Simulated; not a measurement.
# ZrSe2, PBE0: a self-consistent calculation at fixed positions

Program: an electronic-structure code (development build), plane waves with its own PAW datasets. The cell is a known structure type with other elements put in, at an estimated volume. It was generated, and needn't be a real material.

## Input

Lengths are in Å, energies in eV and positions fractional. Keys for the starting density, mixing and convergence are left out.

```yaml
crystal:
  lattice:
    - [1.927976, 3.339349, 0.0]
    - [-1.927976, 3.339349, 0.0]
    - [0.0, 0.0, 6.214137]
  atoms:
    - { symbol: Zr, position: [0.0, 0.0, 0.0] }
    - { symbol: Se, position: [0.33333, 0.33334, 0.2492] }
    - { symbol: Se, position: [0.66667, 0.66666, 0.7508] }
kpoints:
  mp_grid: { grid: [3, 3, 2], shift: [0, 0, 0] }
magnetization:
  spin_polarized: false
scf:
  occupations: { method: fermi_dirac }
hamiltonian:
  pseudopotentials: { kind: paw }
  xc: pbe0
basis:
  ecutwfc: 420
```

## Result

The hybrid ran on the mesh above. Its free energy and density were then corrected to a 5×5×3 mesh, by adding the change that a PBE run showed between the two meshes.

- Free energy: -15131.2281 eV per cell, -5043.7427 eV per atom (its zero depends on the PAW datasets)
- Valence electrons: 44
- k-points at the start of the run: 6
- Spin: not polarised

Electrons near each atom are the smooth valence density's integral over a sphere (radii in Å: Zr 1.40, Se 1.40). The spheres may overlap, only waves up to 11 Å⁻¹ are summed, and the values aren't ionic charges.

| Atom | Electrons |
|---|---|
| Zr 1 | 9.82 |
| Se 2 | 15.13 |
| Se 3 | 15.13 |

Long-wave Fourier components of the smooth valence density, as its integral over the cell times exp(-iG·r), in electrons:

| h k l | d, Å | Re | Im |
|---|---|---|---|
| 0 0 1 | 6.214 | 9.86 | 0.00 |
| 0 1 0 | 3.339 | -5.20 | 0.00 |
| 1 0 0 | 3.339 | -5.20 | 0.00 |
| 1 1 0 | 3.339 | -5.20 | 0.00 |
| 0 0 2 | 3.107 | -16.2 | 0.00 |
| 0 1 1 | 2.942 | -13.1 | 0.00 |
| 0 1 -1 | 2.942 | 24.2 | 0.00 |
| 1 0 1 | 2.942 | -13.1 | 0.00 |
| 1 0 -1 | 2.942 | 24.2 | 0.00 |
| 1 1 1 | 2.942 | 24.2 | 0.00 |
| 1 1 -1 | 2.942 | -13.1 | 0.00 |
| 0 1 2 | 2.275 | 12.5 | 0.00 |
| 0 1 -2 | 2.275 | 13.1 | 0.00 |
| 1 0 2 | 2.275 | 12.5 | 0.00 |

This state isn't known to be the ground state.
